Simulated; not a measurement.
# CH4, r2SCAN: a self-consistent calculation at fixed positions

Program: an electronic-structure code (development build), plane waves with its own PAW datasets. The system is an isolated atom, molecule or cluster in a periodic box.

## Input

Lengths are in Å, energies in eV and positions fractional. Keys for the starting density, mixing and convergence are left out.

```yaml
crystal:
  lattice:
    - [9.520465, 0.0, 0.0]
    - [0.0, 9.579118, 0.0]
    - [0.0, 0.0, 9.99382]
  atoms:
    - { symbol: C, position: [0.51396679, 0.534548936, 0.485504169], spin: 1.0 }
    - { symbol: H, position: [0.587870757, 0.578445473, 0.41857808] }
    - { symbol: H, position: [0.532714935, 0.420965589, 0.488740321] }
    - { symbol: H, position: [0.523771359, 0.579034411, 0.58142192] }
    - { symbol: H, position: [0.412129243, 0.55267617, 0.446483964] }
kpoints:
  mp_grid: { grid: [1, 1, 1], shift: [0.0, 0.0, 0.0] }
magnetization:
  spin_polarized: true
scf:
  occupations: { method: fermi_dirac }
hamiltonian:
  pseudopotentials: { kind: paw }
  xc: r2scan
basis:
  ecutwfc: 500
total_charge: 1
```

## Result

- Free energy: -304.7930 eV per cell, -60.9586 eV per atom (its zero depends on the PAW datasets)
- Energy extrapolated to zero smearing: -304.7906 eV per cell
- Valence electrons: 7
- k-points at the start of the run: 1
- Spin: collinear
- Total spin moment of the cell: about 1.0 μB

Electrons near each atom are the smooth valence density's integral over a sphere (radii in Å: C 1.06, H 0.66). The spheres may overlap, only waves up to 11 Å⁻¹ are summed, and the values aren't ionic charges. The spin moments are the program's own, from other spheres that don't overlap.

| Atom | Electrons | Spin moment, μB |
|---|---|---|
| C 1 | 4.49 | 0.11 |
| H 2 | 0.82 | 0.07 |
| H 3 | 0.67 | 0.18 |
| H 4 | 0.89 | 0.00 |
| H 5 | 0.84 | 0.05 |

Long-wave Fourier components of the smooth valence density, as its integral over the cell times exp(-iG·r), in electrons:

| h k l | d, Å | Re | Im |
|---|---|---|---|
| 0 0 1 | 9.994 | -6.49 | -0.62 |
| 0 1 0 | 9.579 | -6.35 | 1.47 |
| 1 0 0 | 9.521 | -6.44 | 0.57 |
| 0 1 1 | 6.915 | 5.97 | -0.75 |
| 0 1 -1 | 6.915 | 5.82 | -1.91 |
| 1 0 1 | 6.893 | 6.03 | 0.01 |
| 1 0 -1 | 6.893 | 5.93 | -1.02 |
| 1 1 0 | 6.753 | 5.72 | -1.82 |
| 1 -1 0 | 6.753 | 5.98 | 0.84 |
| 1 1 1 | 5.595 | -5.41 | 1.17 |
| 1 1 -1 | 5.595 | -5.24 | 2.11 |
| 1 -1 1 | 5.595 | -5.54 | -1.27 |
| 1 -1 -1 | 5.595 | -5.55 | -0.26 |
| 0 0 2 | 4.997 | 5.16 | 1.07 |

This state isn't known to be the ground state.
